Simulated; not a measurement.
# S4Si2, HSE06: a self-consistent calculation at fixed positions

Program: an electronic-structure code (development build), plane waves with its own PAW datasets. The cell is strained, with displaced atoms. It was generated, and needn't be a real material.

## Input

Lengths are in Å, energies in eV and positions fractional. Keys for the starting density, mixing and convergence are left out.

```yaml
crystal:
  lattice:
    - [-0.058213, 0.034391, 5.406391]
    - [4.616933, -2.728965, 2.635923]
    - [4.647076, 2.680812, -2.736003]
  atoms:
    - { symbol: S, position: [0.237191, 0.931046, 0.339431] }
    - { symbol: S, position: [0.804225, 0.0798, 0.676618] }
    - { symbol: S, position: [0.382994, 0.297873, 0.967287] }
    - { symbol: S, position: [0.71961, 0.674793, 0.10346] }
    - { symbol: Si, position: [0.293285, 0.959505, 0.002546] }
    - { symbol: Si, position: [0.739534, 0.991742, 0.991243] }
kpoints:
  mp_grid: { grid: [3, 2, 2], shift: [0, 0, 0] }
magnetization:
  spin_polarized: false
scf:
  occupations: { method: fermi_dirac }
hamiltonian:
  pseudopotentials: { kind: paw }
  xc: hse06
basis:
  ecutwfc: 420
```

## Result

The hybrid ran on the mesh above. Its free energy and density were then corrected to a 5×4×4 mesh, by adding the change that a PBE run showed between the two meshes.

- Free energy: -4884.9478 eV per cell, -814.1580 eV per atom (its zero depends on the PAW datasets)
- Valence electrons: 32
- k-points at the start of the run: 8
- Spin: not polarised

Electrons near each atom are the smooth valence density's integral over a sphere (radii in Å: S 1.32, Si 1.40). The spheres may overlap, only waves up to 11 Å⁻¹ are summed, and the values aren't ionic charges.

| Atom | Electrons |
|---|---|
| S 1 | 5.41 |
| S 2 | 5.57 |
| S 3 | 5.64 |
| S 4 | 5.88 |
| Si 5 | 4.46 |
| Si 6 | 4.69 |

Long-wave Fourier components of the smooth valence density, as its integral over the cell times exp(-iG·r), in electrons:

| h k l | d, Å | Re | Im |
|---|---|---|---|
| 0 1 0 | 4.714 | 8.92 | 0.14 |
| 1 0 -1 | 4.713 | -1.03 | 0.27 |
| 0 0 1 | 4.672 | 7.83 | -1.42 |
| 0 1 1 | 4.631 | 4.45 | 0.47 |
| 1 1 0 | 4.625 | -0.14 | 0.36 |
| 1 0 0 | 3.860 | -2.52 | 1.05 |
| 1 1 -1 | 3.812 | 0.82 | -0.29 |
| 1 -1 -1 | 2.998 | 8.93 | -0.94 |
| 1 0 -2 | 2.955 | -10.1 | -0.37 |
| 1 1 1 | 2.933 | -9.30 | 3.07 |
| 1 2 0 | 2.932 | 9.41 | -1.59 |
| 0 1 -1 | 2.722 | -4.75 | -0.71 |
| 1 -1 -2 | 2.706 | -0.96 | 0.16 |
| 2 1 -1 | 2.703 | 7.07 | -2.44 |

This state isn't known to be the ground state.
